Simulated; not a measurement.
# TmTa, r2SCAN +U: a self-consistent calculation at fixed positions

Program: an electronic-structure code (development build), plane waves with its own PAW datasets. The cell is a known structure type with other elements put in, then strained and with its atoms displaced. It was generated, and needn't be a real material.

## Input

Lengths are in Å, energies in eV and positions fractional. Keys for the starting density, mixing and convergence are left out.

```yaml
crystal:
  lattice:
    - [3.660515, -0.013874, 0.037862]
    - [-0.013874, 3.637566, -0.060084]
    - [0.037862, -0.060084, 3.679225]
  atoms:
    - { symbol: Tm, position: [0.979764, 0.965962, 0.071828], spin: 2.0 }
    - { symbol: Ta, position: [0.521621, 0.472069, 0.532847] }
kpoints:
  mp_grid: { grid: [5, 5, 5], shift: [0.5, 0.0, 0.0] }
magnetization:
  spin_polarized: true
scf:
  occupations: { method: fermi_dirac, width: 0.0528 }
hamiltonian:
  pseudopotentials: { kind: paw }
  xc: r2scan
  hubbard:
    projectors: all-electron-ortho-atomic
    sites: [{ species: Tm, l: f, u_eff: 4.55 }]
basis:
  ecutwfc: 500
```

## Result

- Free energy: -22865.1423 eV per cell, -11432.5711 eV per atom (its zero depends on the PAW datasets)
- Energy extrapolated to zero smearing: -22865.1310 eV per cell
- Valence electrons: 36
- k-points at the start of the run: 63
- Spin: collinear
- Total spin moment of the cell: about 4.6 μB

Electrons near each atom are the smooth valence density's integral over a sphere (radii in Å: Tm 1.40, Ta 1.40). The spheres may overlap, only waves up to 11 Å⁻¹ are summed, and the values aren't ionic charges. The spin moments are the program's own, from other spheres that don't overlap.

| Atom | Electrons | Spin moment, μB |
|---|---|---|
| Tm 1 | 20.81 | 2.36 |
| Ta 2 | 10.98 | 1.19 |

Eigenvalues of the Hubbard occupation matrices (spin up; spin down):

- Tm 1 4f: 1.00 1.00 1.00 1.00 1.00 1.00 1.00; 0.01 0.01 1.00 1.00 1.00 1.00 1.00

Long-wave Fourier components of the smooth valence density, as its integral over the cell times exp(-iG·r), in electrons:

| h k l | d, Å | Re | Im |
|---|---|---|---|
| 0 0 1 | 3.677 | 7.72 | -5.93 |
| 1 0 0 | 3.660 | 9.22 | 3.30 |
| 0 1 0 | 3.636 | 9.01 | 2.27 |
| 0 1 -1 | 2.629 | 16.3 | 10.8 |
| 1 0 1 | 2.621 | 18.6 | -6.36 |
| 1 -1 0 | 2.589 | 19.1 | -2.86 |
| 1 1 0 | 2.570 | 18.5 | 4.90 |
| 1 0 -1 | 2.568 | 17.0 | 8.03 |
| 0 1 1 | 2.544 | 18.8 | -3.44 |
| 1 -1 1 | 2.155 | 7.10 | -4.33 |
| 1 1 -1 | 2.115 | 4.78 | 7.64 |
| 1 1 1 | 2.098 | 8.20 | -0.70 |
| 1 -1 -1 | 2.080 | 7.43 | 4.59 |
| 0 0 2 | 1.839 | 9.22 | -9.43 |

This state isn't known to be the ground state. An open f shell has many self-consistent states, and a run often ends in a higher one.
